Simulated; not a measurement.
# Si2Au, r2SCAN with spin-orbit coupling: a self-consistent calculation at fixed positions

Program: an electronic-structure code (development build), plane waves with its own PAW datasets. The cell is a known structure type with other elements put in, at an estimated volume. It was generated, and needn't be a real material.

## Input

Lengths are in Å, energies in eV and positions fractional. Keys for the starting density, mixing and convergence are left out.

```yaml
crystal:
  lattice:
    - [3.733889, 0.0, 0.0]
    - [-1.866945, 3.233643, 0.0]
    - [0.0, 0.0, 4.185761]
  atoms:
    - { symbol: Si, position: [0.3333, 0.6667, 0.5] }
    - { symbol: Si, position: [0.6666, 0.3333, 0.5] }
    - { symbol: Au, position: [0.0, 0.0, 0.0] }
kpoints:
  mp_grid: { grid: [6, 6, 4], shift: [0.0, 0.0, 0.5] }
magnetization:
  noncollinear: true
  spin_orbit: true
scf:
  occupations: { method: fermi_dirac }
hamiltonian:
  pseudopotentials: { kind: paw_fr }
  xc: r2scan
basis:
  ecutwfc: 500
```

## Result

- Free energy: -14414.3608 eV per cell, -4804.7869 eV per atom (its zero depends on the PAW datasets)
- Energy extrapolated to zero smearing: -14414.3500 eV per cell
- Valence electrons: 27
- k-points at the start of the run: 26
- Spin: spinor wavefunctions, with every site's spin moment under 0.01 μB

Electrons near each atom are the smooth valence density's integral over a sphere (radii in Å: Si 1.40, Au 1.40). The spheres may overlap, only waves up to 11 Å⁻¹ are summed, and the values aren't ionic charges.

| Atom | Electrons |
|---|---|
| Si 1 | 3.89 |
| Si 2 | 3.89 |
| Au 3 | 17.80 |

Long-wave Fourier components of the smooth valence density, as its integral over the cell times exp(-iG·r), in electrons:

| h k l | d, Å | Re | Im |
|---|---|---|---|
| 0 0 1 | 4.186 | 10.5 | 0.00 |
| 0 1 0 | 3.234 | 11.2 | 0.00 |
| 1 -1 0 | 3.234 | 11.2 | 0.00 |
| 1 0 0 | 3.234 | 11.2 | 0.00 |
| 0 1 1 | 2.559 | 10.6 | 0.00 |
| 0 1 -1 | 2.559 | 10.6 | 0.00 |
| 1 -1 1 | 2.559 | 10.6 | 0.00 |
| 1 -1 -1 | 2.559 | 10.6 | 0.00 |
| 1 0 1 | 2.559 | 10.6 | 0.00 |
| 1 0 -1 | 2.559 | 10.6 | 0.00 |
| 0 0 2 | 2.093 | 8.12 | 0.00 |
| 1 1 0 | 1.867 | 5.86 | 0.00 |
| 1 -2 0 | 1.867 | 5.86 | 0.00 |
| 2 -1 0 | 1.867 | 5.86 | 0.00 |

This state isn't known to be the ground state.
